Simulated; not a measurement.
# CsZn4As3, PBEsol: a self-consistent calculation at fixed positions

Program: an electronic-structure code (development build), plane waves with its own PAW datasets. The cell is a known structure type with other elements put in, at an estimated volume. It was generated, and needn't be a real material.

## Input

Lengths are in Å, energies in eV and positions fractional. Keys for the starting density, mixing and convergence are left out.

```yaml
crystal:
  lattice:
    - [4.145336, 0.0, 0.0]
    - [0.0, 4.145336, 0.0]
    - [0.0, 0.0, 10.2903]
  atoms:
    - { symbol: Cs, position: [0.0, 0.0, 0.5] }
    - { symbol: Zn, position: [0.0, 0.5, 0.15912] }
    - { symbol: Zn, position: [0.5, 0.0, 0.15912] }
    - { symbol: Zn, position: [0.0, 0.5, 0.84088] }
    - { symbol: Zn, position: [0.5, 0.0, 0.84088] }
    - { symbol: As, position: [0.5, 0.5, 0.29233] }
    - { symbol: As, position: [0.5, 0.5, 0.70767] }
    - { symbol: As, position: [0.0, 0.0, 0.0] }
kpoints:
  mp_grid: { grid: [4, 4, 2], shift: [0.0, 0.0, 0.5] }
magnetization:
  spin_polarized: false
scf:
  occupations: { method: fermi_dirac }
  lower_state_search: "off"
hamiltonian:
  pseudopotentials: { kind: paw }
  xc: pbesol
basis:
  ecutwfc: 420
```

## Result

- Free energy: -33150.5387 eV per cell, -4143.8173 eV per atom (its zero depends on the PAW datasets)
- Energy extrapolated to zero smearing: -33150.5224 eV per cell
- Valence electrons: 102
- k-points at the start of the run: 6
- Spin: not polarised

Electrons near each atom are the smooth valence density's integral over a sphere (radii in Å: Cs 1.40, Zn 1.40, As 1.40). The spheres may overlap, only waves up to 11 Å⁻¹ are summed, and the values aren't ionic charges.

| Atom | Electrons |
|---|---|
| Cs 1 | 6.69 |
| Zn 2 | 11.33 |
| Zn 3 | 11.33 |
| Zn 4 | 11.33 |
| Zn 5 | 11.33 |
| As 6 | 14.23 |
| As 7 | 14.23 |
| As 8 | 14.33 |

Long-wave Fourier components of the smooth valence density, as its integral over the cell times exp(-iG·r), in electrons:

| h k l | d, Å | Re | Im |
|---|---|---|---|
| 0 0 1 | 10.290 | 23.7 | 0.00 |
| 0 0 2 | 5.145 | -20.8 | 0.00 |
| 0 1 0 | 4.145 | -7.27 | 0.00 |
| 1 0 0 | 4.145 | -7.27 | 0.00 |
| 0 1 1 | 3.845 | 13.3 | 0.00 |
| 0 1 -1 | 3.845 | 13.3 | 0.00 |
| 1 0 1 | 3.845 | 13.3 | 0.00 |
| 1 0 -1 | 3.845 | 13.3 | 0.00 |
| 0 0 3 | 3.430 | -12.8 | 0.00 |
| 0 1 2 | 3.228 | 32.2 | 0.00 |
| 0 1 -2 | 3.228 | 32.2 | 0.00 |
| 1 0 2 | 3.228 | 32.2 | 0.00 |
| 1 0 -2 | 3.228 | 32.2 | 0.00 |
| 1 1 0 | 2.931 | -0.55 | 0.00 |

This state isn't known to be the ground state.
